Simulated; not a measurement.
# O6EuSr2Re, r2SCAN: a self-consistent calculation at fixed positions

Program: an electronic-structure code (development build), plane waves with its own PAW datasets. The cell is a known structure type with other elements put in, at an estimated volume. It was generated, and needn't be a real material.

## Input

Lengths are in Å, energies in eV and positions fractional. Keys for the starting density, mixing and convergence are left out.

```yaml
crystal:
  lattice:
    - [0.0, 4.12579031, 4.12579031]
    - [4.12579031, 0.0, 4.12579031]
    - [4.12579031, 4.12579031, 0.0]
  atoms:
    - { symbol: O, position: [0.75, 0.25, 0.25] }
    - { symbol: O, position: [0.25, 0.75, 0.25] }
    - { symbol: O, position: [0.25, 0.75, 0.75] }
    - { symbol: O, position: [0.75, 0.25, 0.75] }
    - { symbol: O, position: [0.25, 0.25, 0.75] }
    - { symbol: O, position: [0.75, 0.75, 0.25] }
    - { symbol: Eu, position: [0.5, 0.5, 0.5] }
    - { symbol: Sr, position: [0.25, 0.25, 0.25] }
    - { symbol: Sr, position: [0.75, 0.75, 0.75] }
    - { symbol: Re, position: [0.0, 0.0, 0.0] }
kpoints:
  mp_grid: { grid: [4, 4, 4], shift: [0.0, 0.0, 0.0] }
magnetization:
  spin_polarized: false
scf:
  occupations: { method: fermi_dirac }
  lower_state_search: standard
hamiltonian:
  pseudopotentials: { kind: paw }
  xc: r2scan
basis:
  ecutwfc: 500
```

## Result

- Free energy: -30185.5419 eV per cell, -3018.5542 eV per atom (its zero depends on the PAW datasets)
- Energy extrapolated to zero smearing: -30185.4447 eV per cell
- Valence electrons: 88
- k-points at the start of the run: 8
- Spin: not polarised

Electrons near each atom are the smooth valence density's integral over a sphere (radii in Å: O 0.95, Eu 1.40, Sr 1.40, Re 1.40). The spheres may overlap, only waves up to 11 Å⁻¹ are summed, and the values aren't ionic charges.

| Atom | Electrons |
|---|---|
| O 1 | 5.74 |
| O 2 | 5.74 |
| O 3 | 5.74 |
| O 4 | 5.74 |
| O 5 | 5.74 |
| O 6 | 5.74 |
| Eu 7 | 15.69 |
| Sr 8 | 7.94 |
| Sr 9 | 7.94 |
| Re 10 | 13.77 |

Long-wave Fourier components of the smooth valence density, as its integral over the cell times exp(-iG·r), in electrons:

| h k l | d, Å | Re | Im |
|---|---|---|---|
| 0 0 1 | 4.764 | -1.75 | 0.00 |
| 0 1 0 | 4.764 | -1.75 | 0.00 |
| 1 0 0 | 4.764 | -1.75 | 0.00 |
| 1 1 1 | 4.764 | -1.75 | 0.00 |
| 0 1 1 | 4.126 | 20.6 | 0.00 |
| 1 0 1 | 4.126 | 20.6 | 0.00 |
| 1 1 0 | 4.126 | 20.6 | 0.00 |
| 0 1 -1 | 2.917 | 17.2 | 0.00 |
| 1 0 -1 | 2.917 | 17.2 | 0.00 |
| 1 1 2 | 2.917 | 17.2 | 0.00 |
| 1 2 1 | 2.917 | 17.2 | 0.00 |
| 1 -1 0 | 2.917 | 17.2 | 0.00 |
| 2 1 1 | 2.917 | 17.2 | 0.00 |
| 0 1 2 | 2.488 | -1.42 | 0.00 |

This state isn't known to be the ground state.
